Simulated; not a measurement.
# Cs2MoCl6, PBE: a self-consistent calculation at fixed positions

Program: an electronic-structure code (development build), plane waves with its own PAW datasets. The cell matches entry 8102884 of the Crystallography Open Database, at 1.018 times its volume per atom.

## Input

Lengths are in Å, energies in eV and positions fractional. Keys for the starting density, mixing and convergence are left out.

```yaml
crystal:
  lattice:
    - [0.0, 5.136066, 5.136066]
    - [5.136066, 0.0, 5.136066]
    - [5.136066, 5.136066, 0.0]
  atoms:
    - { symbol: Cs, position: [0.25, 0.25, 0.25] }
    - { symbol: Cs, position: [0.75, 0.75, 0.75] }
    - { symbol: Mo, position: [0.0, 0.0, 0.0] }
    - { symbol: Cl, position: [0.2306, 0.7694, 0.2306] }
    - { symbol: Cl, position: [0.2306, 0.7694, 0.7694] }
    - { symbol: Cl, position: [0.7694, 0.2306, 0.7694] }
    - { symbol: Cl, position: [0.7694, 0.2306, 0.2306] }
    - { symbol: Cl, position: [0.2306, 0.2306, 0.7694] }
    - { symbol: Cl, position: [0.7694, 0.7694, 0.2306] }
kpoints:
  mp_grid: { grid: [3, 3, 3], shift: [0.0, 0.0, 0.0] }
magnetization:
  spin_polarized: false
scf:
  occupations: { method: fermi_dirac }
  lower_state_search: "off"
hamiltonian:
  pseudopotentials: { kind: paw }
  xc: pbe
basis:
  ecutwfc: 420
```

## Result

- Free energy: -22787.4119 eV per cell, -2531.9347 eV per atom (its zero depends on the PAW datasets)
- Energy extrapolated to zero smearing: -22787.2454 eV per cell
- Valence electrons: 74
- k-points at the start of the run: 4
- Spin: not polarised

Electrons near each atom are the smooth valence density's integral over a sphere (radii in Å: Cs 1.40, Mo 1.40, Cl 1.28). The spheres may overlap, only waves up to 11 Å⁻¹ are summed, and the values aren't ionic charges.

| Atom | Electrons |
|---|---|
| Cs 1 | 6.69 |
| Cs 2 | 6.69 |
| Mo 3 | 12.66 |
| Cl 4 | 6.25 |
| Cl 5 | 6.25 |
| Cl 6 | 6.25 |
| Cl 7 | 6.25 |
| Cl 8 | 6.25 |
| Cl 9 | 6.25 |

Long-wave Fourier components of the smooth valence density, as its integral over the cell times exp(-iG·r), in electrons:

| h k l | d, Å | Re | Im |
|---|---|---|---|
| 0 0 1 | 5.931 | 15.9 | 0.00 |
| 0 1 0 | 5.931 | 15.9 | 0.00 |
| 1 0 0 | 5.931 | 15.9 | 0.00 |
| 1 1 1 | 5.931 | 15.9 | 0.00 |
| 0 1 1 | 5.136 | 10.6 | 0.00 |
| 1 0 1 | 5.136 | 10.6 | 0.00 |
| 1 1 0 | 5.136 | 10.6 | 0.00 |
| 0 1 -1 | 3.632 | 8.91 | 0.00 |
| 1 0 -1 | 3.632 | 8.91 | 0.00 |
| 1 1 2 | 3.632 | 8.91 | 0.00 |
| 1 2 1 | 3.632 | 8.91 | 0.00 |
| 1 -1 0 | 3.632 | 8.91 | 0.00 |
| 2 1 1 | 3.632 | 8.91 | 0.00 |
| 0 1 2 | 3.097 | 6.95 | 0.00 |

This state isn't known to be the ground state.
